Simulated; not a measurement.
# Cl2Ag3Cs, a composed functional: a self-consistent calculation at fixed positions

Program: an electronic-structure code (development build), plane waves with its own PAW datasets. The cell is a known structure type with other elements put in, at an estimated volume. It was generated, and needn't be a real material.

## Input

Lengths are in Å, energies in eV and positions fractional. Keys for the starting density, mixing and convergence are left out.

```yaml
crystal:
  lattice:
    - [6.425772, 0.0, 0.0]
    - [-3.212886, 5.564882, 0.0]
    - [0.0, 0.0, 5.27179]
  atoms:
    - { symbol: Cl, position: [0.6667, 0.3333, 0.293] }
    - { symbol: Cl, position: [0.3333, 0.6667, 0.707] }
    - { symbol: Ag, position: [0.5, 0.0, 0.0] }
    - { symbol: Ag, position: [0.0, 0.5, 0.0] }
    - { symbol: Ag, position: [0.5, 0.5, 0.0] }
    - { symbol: Cs, position: [0.0, 0.0, 0.5] }
kpoints:
  mp_grid: { grid: [3, 3, 4], shift: [0.0, 0.0, 0.0] }
magnetization:
  spin_polarized: false
scf:
  occupations: { method: fermi_dirac }
  lower_state_search: "off"
hamiltonian:
  pseudopotentials: { kind: paw }
  xc: { exchange: rpw86, correlation: pbe }
total_charge: 1
basis:
  ecutwfc: 420
```

## Result

- Free energy: -30833.8157 eV per cell, -5138.9693 eV per atom (its zero depends on the PAW datasets)
- Energy extrapolated to zero smearing: -30833.7789 eV per cell
- Valence electrons: 79
- k-points at the start of the run: 14
- Spin: not polarised

Electrons near each atom are the smooth valence density's integral over a sphere (radii in Å: Cl 1.28, Ag 1.40, Cs 1.40). The spheres may overlap, only waves up to 11 Å⁻¹ are summed, and the values aren't ionic charges.

| Atom | Electrons |
|---|---|
| Cl 1 | 6.24 |
| Cl 2 | 6.24 |
| Ag 3 | 17.95 |
| Ag 4 | 17.95 |
| Ag 5 | 17.95 |
| Cs 6 | 6.62 |

Long-wave Fourier components of the smooth valence density, as its integral over the cell times exp(-iG·r), in electrons:

| h k l | d, Å | Re | Im |
|---|---|---|---|
| 0 1 0 | 5.565 | -16.1 | 0.00 |
| 1 0 0 | 5.565 | -16.1 | 0.00 |
| 1 -1 0 | 5.565 | -16.1 | 0.00 |
| 0 0 1 | 5.272 | 40.1 | 0.00 |
| 0 1 1 | 3.827 | -25.3 | 0.00 |
| 0 1 -1 | 3.827 | -10.2 | 0.00 |
| 1 0 1 | 3.827 | -10.2 | 0.00 |
| 1 0 -1 | 3.827 | -25.3 | 0.00 |
| 1 -1 1 | 3.827 | -25.3 | 0.00 |
| 1 -1 -1 | 3.827 | -10.2 | 0.00 |
| 1 1 0 | 3.213 | -2.25 | 0.00 |
| 1 -2 0 | 3.213 | -2.25 | 0.00 |
| 2 -1 0 | 3.213 | -2.25 | 0.00 |
| 0 2 0 | 2.782 | 35.2 | 0.00 |

This state isn't known to be the ground state.
